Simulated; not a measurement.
# Ge2Ba2N2, a composed functional: a self-consistent calculation at fixed positions

Program: an electronic-structure code (development build), plane waves with its own PAW datasets. The cell is a known structure type with other elements put in, then strained and with its atoms displaced. It was generated, and needn't be a real material.

## Input

Lengths are in Å, energies in eV and positions fractional. Keys for the starting density, mixing and convergence are left out.

```yaml
crystal:
  lattice:
    - [4.16543, 0.005307, -0.014605]
    - [-2.078119, 3.695905, -0.046009]
    - [-0.031638, -0.133353, 9.114641]
  atoms:
    - { symbol: Ge, position: [0.350388, 0.645257, 0.249305] }
    - { symbol: Ge, position: [0.681597, 0.343815, 0.76955] }
    - { symbol: Ba, position: [0.97901, 0.001228, 0.009007] }
    - { symbol: Ba, position: [0.993128, 0.976889, 0.48305] }
    - { symbol: "N", position: [0.303655, 0.606787, 0.754893] }
    - { symbol: "N", position: [0.676055, 0.286491, 0.24886] }
kpoints:
  mp_grid: { grid: [4, 3, 1], shift: [0, 0, 0] }
magnetization:
  spin_polarized: false
scf:
  occupations: { method: fermi_dirac, width: 0.0739 }
hamiltonian:
  pseudopotentials: { kind: paw }
  xc: { preset: r2scan0, exx: 0.074 }
basis:
  ecutwfc: 500
```

## Result

The hybrid ran on the mesh above. Its free energy and density were then corrected to a 5×5×2 mesh, by adding the change that an r2SCAN run showed between the two meshes.

- Free energy: -21302.3771 eV per cell, -3550.3962 eV per atom (its zero depends on the PAW datasets)
- Valence electrons: 58
- k-points at the start of the run: 7
- Spin: not polarised

Electrons near each atom are the smooth valence density's integral over a sphere (radii in Å: Ge 1.40, Ba 1.40, N 1.02). The spheres may overlap, only waves up to 11 Å⁻¹ are summed, and the values aren't ionic charges.

| Atom | Electrons |
|---|---|
| Ge 1 | 12.79 |
| Ge 2 | 12.71 |
| Ba 3 | 7.41 |
| Ba 4 | 7.36 |
| N 5 | 4.47 |
| N 6 | 4.47 |

Long-wave Fourier components of the smooth valence density, as its integral over the cell times exp(-iG·r), in electrons:

| h k l | d, Å | Re | Im |
|---|---|---|---|
| 0 0 1 | 9.112 | 1.93 | -1.54 |
| 0 0 2 | 4.556 | -19.8 | 3.52 |
| 0 1 0 | 3.697 | -7.27 | -1.20 |
| 1 0 0 | 3.633 | -4.77 | 1.62 |
| 1 -1 0 | 3.626 | -3.84 | 2.63 |
| 0 1 -1 | 3.461 | -11.6 | 0.43 |
| 1 0 -1 | 3.398 | 10.0 | -0.17 |
| 0 1 1 | 3.392 | 9.98 | -3.68 |
| 1 -1 1 | 3.378 | 11.9 | -1.46 |
| 1 -1 -1 | 3.359 | -13.4 | 1.52 |
| 1 0 1 | 3.351 | -11.2 | 3.01 |
| 0 0 3 | 3.037 | -3.81 | -1.08 |
| 0 1 -2 | 2.913 | 18.8 | 2.87 |
| 1 0 -2 | 2.869 | 20.0 | 0.67 |

This state isn't known to be the ground state.
